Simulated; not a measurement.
# In2Li2O4, ωPBEh: a self-consistent calculation at fixed positions

Program: an electronic-structure code (development build), plane waves with its own PAW datasets. The cell is strained, with displaced atoms. It was generated, and needn't be a real material.

## Input

Lengths are in Å, energies in eV and positions fractional. Keys for the starting density, mixing and convergence are left out.

```yaml
crystal:
  lattice:
    - [-0.008445, 4.355973, -0.006976]
    - [4.329474, -0.008445, -0.018995]
    - [2.180794, 2.181212, -4.637822]
  atoms:
    - { symbol: In, position: [0.980505, 0.998052, 0.008721] }
    - { symbol: In, position: [0.739639, 0.247956, 0.505218] }
    - { symbol: Li, position: [0.50246, 0.498099, 0.989204] }
    - { symbol: Li, position: [0.260459, 0.75029, 0.50599] }
    - { symbol: O, position: [0.255444, 0.267554, 0.510488] }
    - { symbol: O, position: [0.001239, 0.493795, 0.014827] }
    - { symbol: O, position: [0.494801, 0.998035, 0.000988] }
    - { symbol: O, position: [0.734105, 0.758129, 0.499193] }
kpoints:
  mp_grid: { grid: [3, 3, 3], shift: [0, 0, 0] }
magnetization:
  spin_polarized: false
scf:
  occupations: { method: fermi_dirac }
hamiltonian:
  pseudopotentials: { kind: paw }
  xc: wpbeh
basis:
  ecutwfc: 420
```

## Result

The hybrid ran on the mesh above. Its free energy and density were then corrected to a 5×5×4 mesh, by adding the change that a PBE run showed between the two meshes.

- Free energy: -13881.0113 eV per cell, -1735.1264 eV per atom (its zero depends on the PAW datasets)
- Valence electrons: 56
- k-points at the start of the run: 14
- Spin: not polarised

Electrons near each atom are the smooth valence density's integral over a sphere (radii in Å: In 1.40, Li 1.40, O 0.95). The spheres may overlap, only waves up to 11 Å⁻¹ are summed, and the values aren't ionic charges.

| Atom | Electrons |
|---|---|
| In 1 | 11.57 |
| In 2 | 11.59 |
| Li 3 | 3.06 |
| Li 4 | 3.11 |
| O 5 | 5.70 |
| O 6 | 5.71 |
| O 7 | 5.70 |
| O 8 | 5.72 |

Long-wave Fourier components of the smooth valence density, as the integral over the cell of the density times exp(-iG·r), in electrons:

| h k l | d, Å | Re | Im |
|---|---|---|---|
| 0 0 1 | 4.625 | -0.03 | -0.19 |
| 1 0 1 | 3.946 | 8.46 | -7.07 |
| 1 0 0 | 3.936 | 5.39 | 7.77 |
| 0 1 1 | 3.934 | 7.68 | 6.59 |
| 0 1 0 | 3.908 | 6.68 | -6.91 |
| 1 -1 0 | 3.077 | -0.09 | 1.71 |
| 1 1 1 | 3.065 | -0.10 | -0.02 |
| 1 -1 -1 | 2.566 | 0.28 | -0.05 |
| 1 1 2 | 2.565 | 0.50 | 1.59 |
| 1 -1 1 | 2.557 | 0.39 | 0.21 |
| 1 1 0 | 2.545 | 0.29 | 1.34 |
| 0 1 2 | 2.522 | 3.71 | -4.83 |
| 1 0 2 | 2.520 | 3.27 | 3.76 |
| 1 0 -1 | 2.513 | 5.47 | -3.15 |

This state isn't known to be the ground state.
